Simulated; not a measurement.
# Cd3C3Y9, r2SCAN: a self-consistent calculation at fixed positions

Program: an electronic-structure code (development build), plane waves with its own PAW datasets. The cell is a slab in vacuum. It was generated, and needn't be a real material.

## Input

Lengths are in Å, energies in eV and positions fractional. Keys for the starting density, mixing and convergence are left out.

```yaml
crystal:
  lattice:
    - [6.704074, 0.0, 0.0]
    - [3.255855, 5.936039, 0.0]
    - [0.0, 0.0, 23.92183223]
  atoms:
    - { symbol: Cd, position: [0.034859, 0.107193, 0.35965115] }
    - { symbol: Cd, position: [0.41682, 0.438816, 0.46721955] }
    - { symbol: Cd, position: [0.764764, 0.734045, 0.59064483] }
    - { symbol: C, position: [0.752037, 0.752809, 0.4181158] }
    - { symbol: C, position: [0.05578, 0.115478, 0.52800586] }
    - { symbol: C, position: [0.352292, 0.471602, 0.64467605] }
    - { symbol: "Y", position: [0.081062, 0.560619, 0.36806198] }
    - { symbol: "Y", position: [0.352661, 0.969998, 0.47111489] }
    - { symbol: "Y", position: [0.738276, 0.276368, 0.58600842] }
    - { symbol: "Y", position: [0.62719, 0.569278, 0.35532395] }
    - { symbol: "Y", position: [0.884517, 0.977525, 0.47292177] }
    - { symbol: "Y", position: [0.196492, 0.288757, 0.58944772] }
    - { symbol: "Y", position: [0.589975, 0.099894, 0.35776739] }
    - { symbol: "Y", position: [0.950734, 0.399393, 0.47232927] }
    - { symbol: "Y", position: [0.216056, 0.809944, 0.58054545] }
kpoints:
  mp_grid: { grid: [3, 3, 1], shift: [0.5, 0.5, 0.0] }
magnetization:
  spin_polarized: false
scf:
  occupations: { method: methfessel_paxton, width: 0.0117 }
  lower_state_search: "off"
hamiltonian:
  pseudopotentials: { kind: paw }
  xc: r2scan
efield:
  axis: 3
  dipole_correction: true
basis:
  ecutwfc: 500
```

## Result

- Free energy: -60290.5198 eV per cell, -4019.3680 eV per atom (its zero depends on the PAW datasets)
- Energy extrapolated to zero smearing: -60290.5196 eV per cell
- Valence electrons: 171
- k-points at the start of the run: 5
- Spin: not polarised

Electrons near each atom are the smooth valence density's integral over a sphere (radii in Å: Cd 1.40, C 1.06, Y 1.40). The spheres may overlap, only waves up to 11 Å⁻¹ are summed, and the values aren't ionic charges.

| Atom | Electrons |
|---|---|
| Cd 1 | 18.87 |
| Cd 2 | 18.86 |
| Cd 3 | 18.75 |
| C 4 | 3.77 |
| C 5 | 4.18 |
| C 6 | 3.31 |
| Y 7 | 9.01 |
| Y 8 | 9.07 |
| Y 9 | 8.94 |
| Y 10 | 8.95 |
| Y 11 | 9.10 |
| Y 12 | 9.04 |
| Y 13 | 8.88 |
| Y 14 | 9.22 |
| Y 15 | 9.04 |

Long-wave Fourier components of the smooth valence density, as its integral over the cell times exp(-iG·r), in electrons:

| h k l | d, Å | Re | Im |
|---|---|---|---|
| 0 0 1 | 23.922 | -139 | -20.8 |
| 0 0 2 | 11.961 | 65.4 | 21.4 |
| 0 0 3 | 7.974 | 4.70 | -1.67 |
| 0 0 4 | 5.981 | -36.4 | -18.7 |
| 0 1 0 | 5.936 | -4.38 | -9.07 |
| 1 0 0 | 5.878 | 12.9 | 4.36 |
| 1 1 0 | 5.797 | 3.66 | -4.37 |
| 0 1 1 | 5.761 | -6.61 | 0.35 |
| 0 1 -1 | 5.761 | 15.6 | 13.1 |
| 1 0 1 | 5.708 | -9.64 | -7.80 |
| 1 0 -1 | 5.708 | -8.50 | 3.32 |
| 1 1 1 | 5.634 | -8.08 | -6.18 |
| 1 1 -1 | 5.634 | 2.38 | 10.6 |
| 0 1 2 | 5.317 | 11.2 | 4.23 |

This state isn't known to be the ground state.
